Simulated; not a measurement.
# Al2F6SrBeH3, a composed functional: a self-consistent calculation at fixed positions

Program: an electronic-structure code (development build), plane waves with its own PAW datasets. The cell is a stack of two films. It was generated, and needn't be a real material.

## Input

Lengths are in Å, energies in eV and positions fractional. Keys for the starting density, mixing and convergence are left out.

```yaml
crystal:
  lattice:
    - [5.034315, -0.086904, -0.026767]
    - [-2.440832, -4.395116, -0.082982]
    - [-0.036594, 0.150004, 6.825572]
  atoms:
    - { symbol: Al, position: [0.171299, 0.178788, 0.524495] }
    - { symbol: F, position: [0.150241, 0.664669, 0.133961] }
    - { symbol: F, position: [0.687285, 0.730821, 0.065562] }
    - { symbol: F, position: [0.45483, 0.531738, 0.382468] }
    - { symbol: F, position: [0.934001, 0.060711, 0.345249] }
    - { symbol: F, position: [0.433927, 0.020144, 0.472352] }
    - { symbol: F, position: [0.617747, 0.235481, 0.092486] }
    - { symbol: Al, position: [0.523582, 0.872947, 0.223785] }
    - { symbol: Sr, position: [0.689756, 0.496163, 0.839699] }
    - { symbol: Be, position: [0.367306, 0.829568, 0.743842] }
    - { symbol: H, position: [0.185148, 0.481365, 0.864394] }
    - { symbol: H, position: [0.663173, 0.9496, 0.837866] }
    - { symbol: H, position: [0.157895, 0.993853, 0.865373] }
kpoints:
  mp_grid: { grid: [4, 4, 3], shift: [0.0, 0.0, 0.0] }
magnetization:
  spin_polarized: false
scf:
  occupations: { method: tetrahedron }
  lower_state_search: "off"
hamiltonian:
  pseudopotentials: { kind: paw }
  xc: { exchange: r2scan, correlation: pbesol }
basis:
  ecutwfc: 500
```

## Result

- Free energy: -9664.1299 eV per cell, -743.3946 eV per atom (its zero depends on the PAW datasets)
- Valence electrons: 63
- k-points at the start of the run: 26
- Spin: not polarised

Electrons near each atom are the smooth valence density's integral over a sphere (radii in Å: Al 1.40, F 0.96, Sr 1.40, Be 1.31, H 0.66). The spheres may overlap, only waves up to 11 Å⁻¹ are summed, and the values aren't ionic charges.

| Atom | Electrons |
|---|---|
| Al 1 | 3.57 |
| F 2 | 6.80 |
| F 3 | 6.95 |
| F 4 | 6.79 |
| F 5 | 6.88 |
| F 6 | 6.81 |
| F 7 | 6.81 |
| Al 8 | 3.97 |
| Sr 9 | 8.51 |
| Be 10 | 1.83 |
| H 11 | 0.59 |
| H 12 | 0.71 |
| H 13 | 0.58 |

Long-wave Fourier components of the smooth valence density, as its integral over the cell times exp(-iG·r), in electrons:

| h k l | d, Å | Re | Im |
|---|---|---|---|
| 0 0 1 | 6.821 | 5.63 | -13.6 |
| 1 0 0 | 4.442 | -12.8 | 6.91 |
| 0 1 0 | 4.433 | -1.62 | 4.23 |
| 1 -1 0 | 4.314 | 1.50 | -2.86 |
| 0 1 -1 | 3.793 | -11.7 | 9.63 |
| 1 0 -1 | 3.775 | 3.64 | 11.0 |
| 1 0 1 | 3.672 | -0.33 | 10.1 |
| 1 -1 1 | 3.667 | 3.38 | -6.15 |
| 0 1 1 | 3.646 | -7.91 | 2.44 |
| 1 -1 -1 | 3.625 | -10.4 | -6.03 |
| 0 0 2 | 3.410 | 5.57 | 4.30 |
| 0 1 -2 | 2.762 | -0.30 | -0.16 |
| 1 0 -2 | 2.745 | -8.54 | 1.97 |
| 1 -1 2 | 2.692 | -7.16 | 9.65 |

This state isn't known to be the ground state.
